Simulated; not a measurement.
# CdTlSe2, PBE: a self-consistent calculation at fixed positions

Program: an electronic-structure code (development build), plane waves with its own PAW datasets. The cell is a known structure type with other elements put in, at an estimated volume. It was generated, and needn't be a real material.

## Input

Lengths are in Å, energies in eV and positions fractional. Keys for the starting density, mixing and convergence are left out.

```yaml
crystal:
  lattice:
    - [1.860324, 3.222173, 0.0]
    - [-1.860324, 3.222173, 0.0]
    - [0.0, 0.0, 6.951334]
  atoms:
    - { symbol: Cd, position: [0.0, 0.0, 0.0] }
    - { symbol: Tl, position: [0.0, 0.0, 0.5] }
    - { symbol: Se, position: [0.3333, 0.3334, 0.245] }
    - { symbol: Se, position: [0.6667, 0.6666, 0.755] }
kpoints:
  mp_grid: { grid: [6, 6, 3], shift: [0.0, 0.0, 0.5] }
magnetization:
  spin_polarized: false
scf:
  occupations: { method: gaussian, width: 0.2553 }
  lower_state_search: "off"
hamiltonian:
  pseudopotentials: { kind: paw }
  xc: pbe
basis:
  ecutwfc: 420
```

## Result

- Free energy: -30636.9829 eV per cell, -7659.2457 eV per atom (its zero depends on the PAW datasets)
- Energy extrapolated to zero smearing: -30636.9639 eV per cell
- Valence electrons: 65
- k-points at the start of the run: 34
- Spin: not polarised

Electrons near each atom are the smooth valence density's integral over a sphere (radii in Å: Cd 1.40, Tl 1.40, Se 1.40). The spheres may overlap, only waves up to 11 Å⁻¹ are summed, and the values aren't ionic charges.

| Atom | Electrons |
|---|---|
| Cd 1 | 18.76 |
| Tl 2 | 11.38 |
| Se 3 | 15.16 |
| Se 4 | 15.16 |

Long-wave Fourier components of the smooth valence density, as its integral over the cell times exp(-iG·r), in electrons:

| h k l | d, Å | Re | Im |
|---|---|---|---|
| 0 0 1 | 6.951 | 7.94 | 0.00 |
| 0 0 2 | 3.476 | -1.20 | 0.00 |
| 0 1 0 | 3.222 | 10.1 | 0.00 |
| 1 0 0 | 3.222 | 10.1 | 0.00 |
| 1 1 0 | 3.222 | 10.1 | 0.00 |
| 0 1 1 | 2.923 | -12.4 | 0.00 |
| 0 1 -1 | 2.923 | 24.7 | 0.00 |
| 1 0 1 | 2.923 | -12.4 | 0.00 |
| 1 0 -1 | 2.923 | 24.7 | 0.00 |
| 1 1 1 | 2.923 | 24.7 | 0.00 |
| 1 1 -1 | 2.923 | -12.4 | 0.00 |
| 0 1 2 | 2.363 | 24.3 | 0.00 |
| 0 1 -2 | 2.363 | 26.3 | 0.00 |
| 1 0 2 | 2.363 | 24.3 | 0.00 |

This state isn't known to be the ground state.
